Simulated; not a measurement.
# Cm2O4, PBE +U: a self-consistent calculation at fixed positions

Program: an electronic-structure code (development build), plane waves with its own PAW datasets. The cell is a known structure type with other elements put in, at an estimated volume. It was generated, and needn't be a real material.

## Input

Lengths are in Å, energies in eV and positions fractional. Keys for the starting density, mixing and convergence are left out.

```yaml
crystal:
  lattice:
    - [2.65374647, 2.65374647, 0.0]
    - [-2.65374647, 2.65374647, 0.0]
    - [0.0, 0.0, 5.30749294]
  atoms:
    - { symbol: Cm, position: [0.0, 0.0, 0.0], spin: 6.0 }
    - { symbol: Cm, position: [0.5, 0.5, 0.5], spin: 6.0 }
    - { symbol: O, position: [0.5, 0.0, 0.25] }
    - { symbol: O, position: [0.0, 0.5, 0.75] }
    - { symbol: O, position: [0.5, 0.0, 0.75] }
    - { symbol: O, position: [0.0, 0.5, 0.25] }
kpoints:
  mp_grid: { grid: [5, 5, 4], shift: [0.5, 0.5, 0.5] }
magnetization:
  spin_polarized: true
scf:
  occupations: { method: gaussian, width: 0.0223 }
hamiltonian:
  pseudopotentials: { kind: paw }
  xc: pbe
  hubbard:
    projectors: all-electron-ortho-atomic
    sites: [{ species: Cm, l: f, u_eff: 2.05 }]
basis:
  ecutwfc: 420
```

## Result

- Free energy: -34663.6080 eV per cell, -5777.2680 eV per atom (its zero depends on the PAW datasets)
- Energy extrapolated to zero smearing: -34663.6079 eV per cell
- Valence electrons: 60
- k-points at the start of the run: 12
- Spin: collinear
- Total spin moment of the cell: about 12.0 μB

Electrons near each atom are the smooth valence density's integral over a sphere (radii in Å: Cm 1.40, O 0.95). The spheres may overlap, only waves up to 11 Å⁻¹ are summed, and the values aren't ionic charges. The spin moments are the program's own, from other spheres that don't overlap.

| Atom | Electrons | Spin moment, μB |
|---|---|---|
| Cm 1 | 15.58 | 5.85 |
| Cm 2 | 15.58 | 5.85 |
| O 3 | 5.72 | -0.18 |
| O 4 | 5.72 | -0.18 |
| O 5 | 5.72 | -0.18 |
| O 6 | 5.72 | -0.18 |

Long-wave Fourier components of the smooth valence density, as its integral over the cell times exp(-iG·r), in electrons:

| h k l | d, Å | Re | Im |
|---|---|---|---|
| 0 1 1 | 3.064 | 19.5 | 0.00 |
| 0 1 -1 | 3.064 | 19.5 | 0.00 |
| 1 0 1 | 3.064 | 19.5 | 0.00 |
| 1 0 -1 | 3.064 | 19.5 | 0.00 |
| 0 0 2 | 2.654 | 0.03 | 0.00 |
| 1 1 0 | 2.654 | 0.04 | 0.00 |
| 1 -1 0 | 2.654 | 0.04 | 0.00 |
| 0 2 0 | 1.877 | 20.5 | 0.00 |
| 1 1 2 | 1.877 | 20.6 | 0.00 |
| 1 1 -2 | 1.877 | 20.6 | 0.00 |
| 1 -1 2 | 1.877 | 20.6 | 0.00 |
| 1 -1 -2 | 1.877 | 20.6 | 0.00 |
| 2 0 0 | 1.877 | 20.5 | 0.00 |
| 0 1 3 | 1.600 | 6.46 | 0.00 |

This state isn't known to be the ground state. An open f shell has many self-consistent states, and a run often ends in a higher one.
